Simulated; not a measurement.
# AgPb, a composed functional: a self-consistent calculation at fixed positions

Program: an electronic-structure code (development build), plane waves with its own PAW datasets. The system is an isolated atom, molecule or cluster in a periodic box.

## Input

Lengths are in Å, energies in eV and positions fractional. Keys for the starting density, mixing and convergence are left out.

```yaml
crystal:
  lattice:
    - [12.378152, 0.0, 0.0]
    - [0.0, 12.183735, 0.0]
    - [0.0, 0.0, 13.627701]
  atoms:
    - { symbol: Ag, position: [0.608237233, 0.604136153, 0.630501045], spin: 1.0 }
    - { symbol: Pb, position: [0.391762767, 0.395863847, 0.369498955], spin: 2.0 }
kpoints:
  mp_grid: { grid: [1, 1, 1], shift: [0, 0, 0] }
magnetization:
  spin_polarized: true
scf:
  occupations: { method: fermi_dirac }
hamiltonian:
  pseudopotentials: { kind: paw }
  xc:
    exchange: pbe
    correlation: pbe
    exx: { coeff: 0.353, omega: 0.18 }
basis:
  ecutwfc: 420
```

## Result

- Free energy: -19501.7320 eV per cell, -9750.8660 eV per atom (its zero depends on the PAW datasets)
- Energy extrapolated to zero smearing: -19501.7313 eV per cell
- Valence electrons: 33
- k-points at the start of the run: 1
- Spin: collinear
- Total spin moment of the cell: about 1.0 μB

Electrons near each atom are the smooth valence density's integral over a sphere (radii in Å: Ag 1.40, Pb 1.40). The spheres may overlap, only waves up to 11 Å⁻¹ are summed, and the values aren't ionic charges. The spin moments are the program's own, from other spheres that don't overlap.

| Atom | Electrons | Spin moment, μB |
|---|---|---|
| Ag 1 | 17.82 | -0.80 |
| Pb 2 | 11.85 | 1.61 |

Long-wave Fourier components of the smooth valence density, as its integral over the cell times exp(-iG·r), in electrons:

| h k l | d, Å | Re | Im |
|---|---|---|---|
| 0 0 1 | 13.628 | -21.9 | 3.74 |
| 1 0 0 | 12.378 | -24.7 | 3.25 |
| 0 1 0 | 12.184 | -25.2 | 3.15 |
| 1 0 1 | 9.163 | 2.20 | -5.30 |
| 1 0 -1 | 9.163 | 30.7 | 0.71 |
| 0 1 1 | 9.083 | 2.99 | -5.29 |
| 0 1 -1 | 9.083 | 30.6 | 0.85 |
| 1 1 0 | 8.683 | 7.22 | -5.06 |
| 1 -1 0 | 8.683 | 30.6 | -0.14 |
| 1 1 1 | 7.323 | 16.4 | 4.52 |
| 1 1 -1 | 7.323 | -26.2 | 2.50 |
| 1 -1 1 | 7.323 | -19.8 | 4.03 |
| 1 -1 -1 | 7.323 | -20.9 | -3.82 |
| 0 0 2 | 6.814 | -2.02 | -5.23 |

This state isn't known to be the ground state.
